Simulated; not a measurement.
# Ti2Ge2Tb2, r2SCAN: a self-consistent calculation at fixed positions

Program: an electronic-structure code (development build), plane waves with its own PAW datasets. The cell is strained, with displaced atoms. It was generated, and needn't be a real material.

## Input

Lengths are in Å, energies in eV and positions fractional. Keys for the starting density, mixing and convergence are left out.

```yaml
crystal:
  lattice:
    - [3.916271, -0.104845, -0.017753]
    - [-0.104845, 4.214669, -0.064844]
    - [-0.033558, -0.122576, 7.581129]
  atoms:
    - { symbol: Ti, position: [0.832067, 0.265614, 0.985163] }
    - { symbol: Ti, position: [0.25565, 0.763522, 0.999565] }
    - { symbol: Ge, position: [0.294229, 0.323893, 0.256475] }
    - { symbol: Ge, position: [0.803253, 0.768283, 0.77663] }
    - { symbol: Tb, position: [0.220849, 0.212872, 0.641566] }
    - { symbol: Tb, position: [0.762949, 0.853183, 0.354276] }
kpoints:
  mp_grid: { grid: [5, 4, 3], shift: [0.0, 0.0, 0.5] }
magnetization:
  spin_polarized: false
scf:
  occupations: { method: methfessel_paxton, width: 0.0374 }
hamiltonian:
  pseudopotentials: { kind: paw }
  xc: r2scan
basis:
  ecutwfc: 500
```

## Result

- Free energy: -33519.8707 eV per cell, -5586.6451 eV per atom (its zero depends on the PAW datasets)
- Energy extrapolated to zero smearing: -33519.8707 eV per cell
- Valence electrons: 90
- k-points at the start of the run: 31
- Spin: not polarised

Electrons near each atom are the smooth valence density's integral over a sphere (radii in Å: Ti 1.40, Ge 1.40, Tb 1.40). The spheres may overlap, only waves up to 11 Å⁻¹ are summed, and the values aren't ionic charges.

| Atom | Electrons |
|---|---|
| Ti 1 | 10.92 |
| Ti 2 | 10.93 |
| Ge 3 | 13.18 |
| Ge 4 | 13.35 |
| Tb 5 | 16.91 |
| Tb 6 | 16.85 |

Long-wave Fourier components of the smooth valence density, as its integral over the cell times exp(-iG·r), in electrons:

| h k l | d, Å | Re | Im |
|---|---|---|---|
| 0 0 1 | 7.578 | 2.18 | 0.60 |
| 0 1 0 | 4.209 | 8.00 | -1.39 |
| 1 0 0 | 3.912 | 8.31 | -1.18 |
| 0 0 2 | 3.789 | -10.7 | 6.06 |
| 0 1 -1 | 3.730 | -5.53 | 1.92 |
| 0 1 1 | 3.631 | -7.57 | 5.93 |
| 1 0 -1 | 3.491 | 2.91 | -6.59 |
| 1 0 1 | 3.462 | 1.73 | 8.82 |
| 1 -1 0 | 2.943 | 26.4 | 7.74 |
| 0 1 -2 | 2.862 | 21.0 | -4.23 |
| 1 1 0 | 2.794 | -21.1 | 8.57 |
| 0 1 2 | 2.772 | -18.9 | 3.41 |
| 1 -1 1 | 2.757 | -15.7 | -0.77 |
| 1 0 -2 | 2.736 | 25.7 | -1.24 |

This state isn't known to be the ground state.
